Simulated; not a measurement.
# YHg2, a composed functional: a self-consistent calculation at fixed positions

Program: an electronic-structure code (development build), plane waves with its own PAW datasets. The cell is strained, with displaced atoms. It was generated, and needn't be a real material.

## Input

Lengths are in Å, energies in eV and positions fractional. Keys for the starting density, mixing and convergence are left out.

```yaml
crystal:
  lattice:
    - [4.916133, 0.065901, -0.121627]
    - [-2.400994, 4.080932, -0.013904]
    - [-0.090143, -0.063943, 3.740124]
  atoms:
    - { symbol: "Y", position: [0.009208, 0.032894, 0.9883] }
    - { symbol: Hg, position: [0.335173, 0.651826, 0.493521] }
    - { symbol: Hg, position: [0.679007, 0.371556, 0.498682] }
kpoints:
  mp_grid: { grid: [4, 5, 5], shift: [0.5, 0.0, 0.0] }
magnetization:
  spin_polarized: false
scf:
  occupations: { method: gaussian, width: 0.1298 }
  lower_state_search: "off"
hamiltonian:
  pseudopotentials: { kind: paw }
  xc:
    exchange: { pbe: { weight: 1.0, kappa: 0.475, mu: 0.1002 } }
    correlation: pbe
basis:
  ecutwfc: 420
```

## Result

- Free energy: -30985.4701 eV per cell, -10328.4900 eV per atom (its zero depends on the PAW datasets)
- Energy extrapolated to zero smearing: -30985.4624 eV per cell
- Valence electrons: 51
- k-points at the start of the run: 50
- Spin: not polarised

Electrons near each atom are the smooth valence density's integral over a sphere (radii in Å: Y 1.40, Hg 1.40). The spheres may overlap, only waves up to 11 Å⁻¹ are summed, and the values aren't ionic charges.

| Atom | Electrons |
|---|---|
| Y 1 | 8.71 |
| Hg 2 | 18.70 |
| Hg 3 | 18.69 |

Long-wave Fourier components of the smooth valence density, as its integral over the cell times exp(-iG·r), in electrons:

| h k l | d, Å | Re | Im |
|---|---|---|---|
| 1 0 0 | 4.265 | -7.56 | 0.24 |
| 1 -1 0 | 4.168 | -4.80 | 0.72 |
| 0 1 0 | 4.111 | -12.7 | -0.01 |
| 0 0 1 | 3.735 | -22.7 | -0.24 |
| 1 0 -1 | 2.897 | 16.6 | -1.46 |
| 1 -1 -1 | 2.815 | 13.3 | 0.39 |
| 0 1 -1 | 2.813 | 19.2 | -2.75 |
| 1 -1 1 | 2.750 | 13.6 | 1.50 |
| 1 0 1 | 2.730 | 15.0 | -0.14 |
| 0 1 1 | 2.719 | 19.3 | -1.32 |
| 2 -1 0 | 2.455 | 24.3 | 0.05 |
| 1 1 0 | 2.420 | 23.2 | -3.33 |
| 1 -2 0 | 2.367 | 22.0 | 3.22 |
| 2 0 0 | 2.132 | -6.17 | 0.46 |

This state isn't known to be the ground state.
